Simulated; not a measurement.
# Cl2Cr, LDA: a self-consistent calculation at fixed positions

Program: an electronic-structure code (development build), plane waves with its own PAW datasets. The cell is a known structure type with other elements put in, at an estimated volume. It was generated, and needn't be a real material.

## Input

Lengths are in Å, energies in eV and positions fractional. Keys for the starting density, mixing and convergence are left out.

```yaml
crystal:
  lattice:
    - [3.26997484, 0.0, 0.0]
    - [-1.63498742, 2.83188369, 0.0]
    - [-1.63498742, 0.94396123, 6.24601976]
  atoms:
    - { symbol: Cl, position: [0.421, 0.579, 0.263] }
    - { symbol: Cr, position: [0.0, 0.0, 0.0], spin: 3, spin_axis: [1.0, 0.0, 0.0] }
    - { symbol: Cl, position: [0.246, 0.754, 0.738] }
kpoints:
  mp_grid: { grid: [6, 6, 3], shift: [0.0, 0.0, 0.5] }
magnetization:
  noncollinear: true
  spin_orbit: false
  spin_spiral: { q: [0.042, 0.478, -0.168] }
scf:
  occupations: { method: fermi_dirac }
hamiltonian:
  pseudopotentials: { kind: paw }
  xc: lda
basis:
  ecutwfc: 420
```

## Result

- Free energy: -5412.9447 eV per cell, -1804.3149 eV per atom (its zero depends on the PAW datasets)
- Energy extrapolated to zero smearing: -5412.8990 eV per cell
- Valence electrons: 28
- k-points at the start of the run: 56
- Spin: spinor wavefunctions

Electrons near each atom are the smooth valence density's integral over a sphere (radii in Å: Cl 1.28, Cr 1.40). The spheres may overlap, only waves up to 11 Å⁻¹ are summed, and the values aren't ionic charges. The spin moments are the program's own, under a smooth weight round each atom that overlaps its neighbours', so an atom can show some of a neighbour's spin and they needn't add up to the total. Each is in the spiral's frame at its atom.

| Atom | Electrons | Spin moment (x, y, z), μB |
|---|---|---|
| Cl 1 | 6.21 | 0.00, 0.03, 0.00 |
| Cr 2 | 13.11 | 3.04, 0.01, 0.00 |
| Cl 3 | 6.21 | 0.03, 0.02, 0.00 |

Long-wave Fourier components of the smooth valence density, as the integral over the cell of the density times exp(-iG·r), in electrons:

| h k l | d, Å | Re | Im |
|---|---|---|---|
| 0 0 1 | 6.246 | 11.5 | 0.00 |
| 0 0 2 | 3.123 | 2.33 | 0.05 |
| 1 0 0 | 2.800 | 6.26 | -4.62 |
| 1 -1 -1 | 2.800 | 6.26 | 4.62 |
| 0 1 0 | 2.800 | 6.25 | 4.62 |
| 0 1 1 | 2.711 | 7.37 | 2.36 |
| 1 0 -1 | 2.711 | 7.37 | -2.36 |
| 1 -1 0 | 2.711 | 7.37 | 2.36 |
| 1 0 1 | 2.424 | 9.38 | 2.35 |
| 1 -1 -2 | 2.424 | 9.38 | -2.35 |
| 0 1 -1 | 2.424 | 9.37 | -2.36 |
| 0 1 2 | 2.259 | 9.35 | -3.19 |
| 1 0 -2 | 2.259 | 9.35 | 3.19 |
| 1 -1 1 | 2.259 | 9.35 | -3.19 |

This state isn't known to be the ground state.
